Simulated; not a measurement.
# Tm3Ag3V, r2SCAN: a self-consistent calculation at fixed positions

Program: an electronic-structure code (development build), plane waves with its own PAW datasets. The cell is a known structure type with other elements put in, at an estimated volume. It was generated, and needn't be a real material.

## Input

Lengths are in Å, energies in eV and positions fractional. Keys for the starting density, mixing and convergence are left out.

```yaml
crystal:
  lattice:
    - [5.32843964, 0.0, 0.0]
    - [0.0, 5.32843964, 0.0]
    - [0.0, 0.0, 5.32843964]
  atoms:
    - { symbol: Tm, position: [0.5, 0.5, 0.0] }
    - { symbol: Tm, position: [0.0, 0.5, 0.5] }
    - { symbol: Tm, position: [0.5, 0.0, 0.5] }
    - { symbol: Ag, position: [0.5, 0.0, 0.0] }
    - { symbol: Ag, position: [0.0, 0.5, 0.0] }
    - { symbol: Ag, position: [0.0, 0.0, 0.5] }
    - { symbol: V, position: [0.5, 0.5, 0.5] }
kpoints:
  mp_grid: { grid: [4, 4, 4], shift: [0.5, 0.5, 0.5] }
magnetization:
  spin_polarized: false
scf:
  occupations: { method: fermi_dirac }
hamiltonian:
  pseudopotentials: { kind: paw }
  xc: r2scan
basis:
  ecutwfc: 500
```

## Result

- Free energy: -64488.1328 eV per cell, -9212.5904 eV per atom (its zero depends on the PAW datasets)
- Energy extrapolated to zero smearing: -64487.6758 eV per cell
- Valence electrons: 139
- k-points at the start of the run: 32 (the crystal's symmetry wasn't imposed)
- Spin: not polarised

Electrons near each atom are the smooth valence density's integral over a sphere (radii in Å: Tm 1.40, Ag 1.40, V 1.40). The spheres may overlap, only waves up to 11 Å⁻¹ are summed, and the values aren't ionic charges.

| Atom | Electrons |
|---|---|
| Tm 1 | 21.26 |
| Tm 2 | 21.26 |
| Tm 3 | 21.26 |
| Ag 4 | 18.27 |
| Ag 5 | 18.27 |
| Ag 6 | 18.27 |
| V 7 | 12.39 |

Long-wave Fourier components of the smooth valence density, as its integral over the cell times exp(-iG·r), in electrons:

| h k l | d, Å | Re | Im |
|---|---|---|---|
| 0 0 1 | 5.328 | -14.5 | 0.00 |
| 0 1 0 | 5.328 | -14.5 | 0.00 |
| 1 0 0 | 5.328 | -14.5 | 0.00 |
| 0 1 1 | 3.768 | -22.4 | 0.00 |
| 0 1 -1 | 3.768 | -22.4 | 0.00 |
| 1 0 1 | 3.768 | -22.4 | 0.00 |
| 1 0 -1 | 3.768 | -22.4 | 0.00 |
| 1 1 0 | 3.768 | -22.4 | 0.00 |
| 1 -1 0 | 3.768 | -22.4 | 0.00 |
| 1 1 1 | 3.076 | 0.96 | 0.00 |
| 1 1 -1 | 3.076 | 0.96 | 0.00 |
| 1 -1 1 | 3.076 | 0.96 | 0.00 |
| 1 -1 -1 | 3.076 | 0.96 | 0.00 |
| 0 0 2 | 2.664 | 85.9 | 0.00 |

This state isn't known to be the ground state.
